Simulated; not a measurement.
# Y2Zn4Cl, a composed functional: a self-consistent calculation at fixed positions

Program: an electronic-structure code (development build), plane waves with its own PAW datasets. The cell is a crystal's, with a point defect. It was generated, and needn't be a real material.

## Input

Lengths are in Å, energies in eV and positions fractional. Keys for the starting density, mixing and convergence are left out.

```yaml
crystal:
  lattice:
    - [-0.012244, 4.15936, 4.040152]
    - [4.225707, -0.084535, 4.112442]
    - [4.118291, 4.124235, 0.022882]
  atoms:
    - { symbol: "Y", position: [0.024628, 0.01266, 0.966683] }
    - { symbol: "Y", position: [0.236129, 0.263359, 0.210854] }
    - { symbol: Zn, position: [0.640181, 0.630587, 0.606391] }
    - { symbol: Zn, position: [0.12005, 0.631084, 0.64387] }
    - { symbol: Zn, position: [0.60726, 0.604047, 0.146113] }
    - { symbol: Zn, position: [0.611953, 0.110634, 0.634912] }
    - { symbol: Cl, position: [0.972642, 0.431016, 0.64581] }
kpoints:
  mp_grid: { grid: [2, 2, 2], shift: [0, 0, 0] }
magnetization:
  spin_polarized: false
scf:
  occupations: { method: fermi_dirac }
hamiltonian:
  pseudopotentials: { kind: paw }
  xc: { preset: r2scan0, exx: 0.12 }
basis:
  ecutwfc: 500
```

## Result

The hybrid ran on the mesh above. Its free energy and density were then corrected to a 4×4×4 mesh, by adding the change that an r2SCAN run showed between the two meshes.

- Free energy: -22097.4748 eV per cell, -3156.7821 eV per atom (its zero depends on the PAW datasets)
- Valence electrons: 77
- k-points at the start of the run: 8
- Spin: not polarised

Electrons near each atom are the smooth valence density's integral over a sphere (radii in Å: Y 1.40, Zn 1.40, Cl 1.28). The spheres may overlap, only waves up to 11 Å⁻¹ are summed, and the values aren't ionic charges.

| Atom | Electrons |
|---|---|
| Y 1 | 9.03 |
| Y 2 | 8.79 |
| Zn 3 | 12.08 |
| Zn 4 | 12.22 |
| Zn 5 | 11.08 |
| Zn 6 | 11.10 |
| Cl 7 | 7.57 |

Long-wave Fourier components of the smooth valence density, as its integral over the cell times exp(-iG·r), in electrons:

| h k l | d, Å | Re | Im |
|---|---|---|---|
| 0 1 0 | 4.883 | -11.8 | 4.10 |
| 1 0 0 | 4.769 | -1.47 | 5.84 |
| 1 1 1 | 4.754 | -2.88 | -9.42 |
| 0 0 1 | 4.719 | -8.50 | 12.1 |
| 1 0 1 | 4.183 | -1.56 | 1.25 |
| 0 1 1 | 4.176 | 3.23 | -2.19 |
| 1 1 0 | 4.064 | -4.46 | -4.11 |
| 1 -1 0 | 2.998 | 6.90 | 0.29 |
| 1 2 1 | 2.946 | 6.43 | -0.87 |
| 0 1 -1 | 2.932 | 10.4 | -3.89 |
| 1 1 2 | 2.914 | 7.90 | 4.17 |
| 2 1 1 | 2.898 | 12.5 | 5.43 |
| 1 0 -1 | 2.880 | 7.91 | -9.32 |
| 0 2 1 | 2.551 | 12.8 | 14.3 |

This state isn't known to be the ground state.
